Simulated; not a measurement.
# NbO6ErBa2, r2SCAN: a self-consistent calculation at fixed positions

Program: an electronic-structure code (development build), plane waves with its own PAW datasets. The cell is a known structure type with other elements put in, at an estimated volume. It was generated, and needn't be a real material.

## Input

Lengths are in Å, energies in eV and positions fractional. Keys for the starting density, mixing and convergence are left out.

```yaml
crystal:
  lattice:
    - [0.0, 5.94558, 0.0]
    - [5.94558, 0.0, 0.0]
    - [2.97279, 2.97279, -4.222375]
  atoms:
    - { symbol: Nb, position: [0.5, 0.5, 0.0] }
    - { symbol: O, position: [0.269, 0.269, 0.462] }
    - { symbol: O, position: [0.731, 0.731, 0.538] }
    - { symbol: Er, position: [0.0, 0.0, 0.0] }
    - { symbol: O, position: [0.3, 0.242, 0.0] }
    - { symbol: O, position: [0.242, 0.7, 0.0] }
    - { symbol: O, position: [0.7, 0.758, 0.0] }
    - { symbol: O, position: [0.758, 0.3, 0.0] }
    - { symbol: Ba, position: [0.75, 0.25, 0.5] }
    - { symbol: Ba, position: [0.25, 0.75, 0.5] }
kpoints:
  mp_grid: { grid: [4, 4, 4], shift: [0.0, 0.0, 0.5] }
magnetization:
  spin_polarized: false
scf:
  occupations: { method: fermi_dirac, width: 0.0172 }
  lower_state_search: standard
hamiltonian:
  pseudopotentials: { kind: paw }
  xc: r2scan
basis:
  ecutwfc: 500
```

## Result

- Free energy: -32017.3560 eV per cell, -3201.7356 eV per atom (its zero depends on the PAW datasets)
- Energy extrapolated to zero smearing: -32017.3435 eV per cell
- Valence electrons: 91
- k-points at the start of the run: 32 (the crystal's symmetry wasn't imposed)
- Spin: not polarised

Electrons near each atom are the smooth valence density's integral over a sphere (radii in Å: Nb 1.40, O 0.95, Er 1.40, Ba 1.40). The spheres may overlap, only waves up to 11 Å⁻¹ are summed, and the values aren't ionic charges.

| Atom | Electrons |
|---|---|
| Nb 1 | 12.40 |
| O 2 | 5.76 |
| O 3 | 5.76 |
| Er 4 | 20.06 |
| O 5 | 5.77 |
| O 6 | 5.77 |
| O 7 | 5.77 |
| O 8 | 5.77 |
| Ba 9 | 7.36 |
| Ba 10 | 7.36 |

Long-wave Fourier components of the smooth valence density, as the integral over the cell of the density times exp(-iG·r), in electrons:

| h k l | d, Å | Re | Im |
|---|---|---|---|
| 0 1 0 | 4.862 | 4.38 | 0.00 |
| 0 1 1 | 4.862 | 4.38 | 0.00 |
| 1 0 0 | 4.862 | 4.38 | 0.00 |
| 1 0 1 | 4.862 | 4.38 | 0.00 |
| 0 0 1 | 4.222 | 26.0 | 0.00 |
| 1 1 1 | 4.204 | 25.3 | 0.00 |
| 1 -1 0 | 4.204 | 25.3 | 0.00 |
| 1 1 0 | 2.979 | 18.6 | 0.00 |
| 1 1 2 | 2.979 | 18.6 | 0.00 |
| 1 -1 1 | 2.979 | 18.6 | 0.00 |
| 1 -1 -1 | 2.979 | 18.6 | 0.00 |
| 0 2 1 | 2.973 | 20.3 | 0.00 |
| 2 0 1 | 2.973 | 20.3 | 0.00 |
| 0 1 2 | 2.544 | 8.19 | 0.00 |

This state isn't known to be the ground state. Spin polarisation was switched off, and a magnetic state may lie much lower.
